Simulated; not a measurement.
# ZrO6C3H3, r2SCAN: a self-consistent calculation at fixed positions

Program: an electronic-structure code (development build), plane waves with its own PAW datasets. The cell is a known structure type with other elements put in, at an estimated volume. It was generated, and needn't be a real material.

## Input

Lengths are in Å, energies in eV and positions fractional. Keys for the starting density, mixing and convergence are left out.

```yaml
crystal:
  lattice:
    - [5.09155, 2.939603, 1.294659]
    - [-5.09155, 2.939603, 1.294659]
    - [0.0, -5.879216, 1.294659]
  atoms:
    - { symbol: Zr, position: [0.8458, 0.8457, 0.8458] }
    - { symbol: O, position: [0.9631, 0.5658, 0.9631] }
    - { symbol: O, position: [0.9631, 0.9631, 0.5658] }
    - { symbol: O, position: [0.5658, 0.9631, 0.9631] }
    - { symbol: O, position: [0.2575, 0.514, 0.2575] }
    - { symbol: O, position: [0.2575, 0.2575, 0.514] }
    - { symbol: O, position: [0.514, 0.2575, 0.2575] }
    - { symbol: C, position: [0.2319, 0.6942, 0.2319] }
    - { symbol: C, position: [0.2319, 0.2319, 0.6942] }
    - { symbol: C, position: [0.6942, 0.2319, 0.2319] }
    - { symbol: H, position: [0.468779, 0.984352, 0.468779] }
    - { symbol: H, position: [0.468779, 0.468779, 0.984351] }
    - { symbol: H, position: [0.984352, 0.468779, 0.468779] }
kpoints:
  mp_grid: { grid: [5, 5, 5], shift: [0.0, 0.0, 0.0] }
magnetization:
  spin_polarized: false
scf:
  occupations: { method: fermi_dirac }
  lower_state_search: "off"
hamiltonian:
  pseudopotentials: { kind: paw }
  xc: r2scan
basis:
  ecutwfc: 500
```

## Result

- Free energy: -8409.0317 eV per cell, -646.8486 eV per atom (its zero depends on the PAW datasets)
- Energy extrapolated to zero smearing: -8408.9492 eV per cell
- Valence electrons: 63
- k-points at the start of the run: 39
- Spin: not polarised

Electrons near each atom are the smooth valence density's integral over a sphere (radii in Å: Zr 1.40, O 0.95, C 1.06, H 0.66). The spheres may overlap, only waves up to 11 Å⁻¹ are summed, and the values aren't ionic charges.

| Atom | Electrons |
|---|---|
| Zr 1 | 9.66 |
| O 2 | 6.11 |
| O 3 | 6.11 |
| O 4 | 6.11 |
| O 5 | 6.08 |
| O 6 | 6.08 |
| O 7 | 6.08 |
| C 8 | 6.12 |
| C 9 | 6.12 |
| C 10 | 6.12 |
| H 11 | 0.97 |
| H 12 | 0.97 |
| H 13 | 0.97 |

Long-wave Fourier components of the smooth valence density, as its integral over the cell times exp(-iG·r), in electrons:

| h k l | d, Å | Re | Im |
|---|---|---|---|
| 0 1 -1 | 5.091 | 6.78 | 0.01 |
| 1 -1 0 | 5.091 | 6.78 | -0.01 |
| 1 0 -1 | 5.091 | 6.78 | 0.00 |
| 1 0 0 | 3.554 | 2.58 | -2.23 |
| 0 0 1 | 3.554 | 2.58 | -2.23 |
| 0 1 0 | 3.554 | 2.58 | -2.23 |
| 1 -2 1 | 2.940 | -7.89 | -1.15 |
| 1 1 -2 | 2.940 | -7.89 | -1.14 |
| 2 -1 -1 | 2.940 | -7.89 | 1.14 |
| 1 -1 1 | 2.914 | -11.0 | 11.8 |
| 1 1 -1 | 2.914 | -11.0 | 11.8 |
| 1 -1 -1 | 2.914 | -11.0 | -11.8 |
| 0 2 -2 | 2.546 | 13.6 | 0.01 |
| 2 -2 0 | 2.546 | 13.6 | -0.01 |

This state isn't known to be the ground state.
